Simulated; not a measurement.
# ZrMo2F6, a composed functional: a self-consistent calculation at fixed positions

Program: an electronic-structure code (development build), plane waves with its own PAW datasets. The cell is a known structure type with other elements put in, at an estimated volume. It was generated, and needn't be a real material.

## Input

Lengths are in Å, energies in eV and positions fractional. Keys for the starting density, mixing and convergence are left out.

```yaml
crystal:
  lattice:
    - [2.508836, 4.345429, 0.0]
    - [-2.508836, 4.345429, 0.0]
    - [0.0, 0.0, 4.68493]
  atoms:
    - { symbol: Zr, position: [0.0, 0.0, 0.0] }
    - { symbol: Mo, position: [0.3333, 0.3334, 0.5] }
    - { symbol: Mo, position: [0.6667, 0.6666, 0.5] }
    - { symbol: F, position: [0.0, 0.3278, 0.2554] }
    - { symbol: F, position: [0.6722, 0.0, 0.2554] }
    - { symbol: F, position: [0.3278, 0.6722, 0.2554] }
    - { symbol: F, position: [0.6722, 0.3278, 0.7446] }
    - { symbol: F, position: [0.3278, 0.0, 0.7446] }
    - { symbol: F, position: [0.0, 0.6722, 0.7446] }
kpoints:
  mp_grid: { grid: [4, 4, 4], shift: [0.0, 0.0, 0.5] }
magnetization:
  spin_polarized: false
scf:
  occupations: { method: fermi_dirac }
  lower_state_search: "off"
hamiltonian:
  pseudopotentials: { kind: paw }
  xc: { exchange: { slater: 0.33, b88: 0.67 }, correlation: lda }
basis:
  ecutwfc: 420
```

## Result

- Free energy: -18969.3741 eV per cell, -2107.7082 eV per atom (its zero depends on the PAW datasets)
- Energy extrapolated to zero smearing: -18969.2144 eV per cell
- Valence electrons: 82
- k-points at the start of the run: 20
- Spin: not polarised

Electrons near each atom are the smooth valence density's integral over a sphere (radii in Å: Zr 1.40, Mo 1.40, F 0.96). The spheres may overlap, only waves up to 11 Å⁻¹ are summed, and the values aren't ionic charges.

| Atom | Electrons |
|---|---|
| Zr 1 | 10.76 |
| Mo 2 | 13.33 |
| Mo 3 | 13.33 |
| F 4 | 6.87 |
| F 5 | 6.87 |
| F 6 | 6.87 |
| F 7 | 6.87 |
| F 8 | 6.87 |
| F 9 | 6.87 |

Long-wave Fourier components of the smooth valence density, as its integral over the cell times exp(-iG·r), in electrons:

| h k l | d, Å | Re | Im |
|---|---|---|---|
| 0 0 1 | 4.685 | -14.2 | 0.00 |
| 0 1 0 | 4.345 | -1.42 | 0.00 |
| 1 0 0 | 4.345 | -1.40 | 0.00 |
| 1 1 0 | 4.345 | -1.40 | 0.00 |
| 0 1 1 | 3.186 | 14.7 | 0.00 |
| 0 1 -1 | 3.186 | 14.7 | 0.00 |
| 1 0 1 | 3.186 | 14.7 | 0.00 |
| 1 0 -1 | 3.186 | 14.7 | 0.00 |
| 1 1 1 | 3.186 | 14.7 | 0.00 |
| 1 1 -1 | 3.186 | 14.7 | 0.00 |
| 1 2 0 | 2.509 | 2.97 | 0.00 |
| 1 -1 0 | 2.509 | 2.97 | 0.00 |
| 2 1 0 | 2.509 | 2.97 | 0.00 |
| 0 0 2 | 2.342 | -11.6 | 0.00 |

This state isn't known to be the ground state.
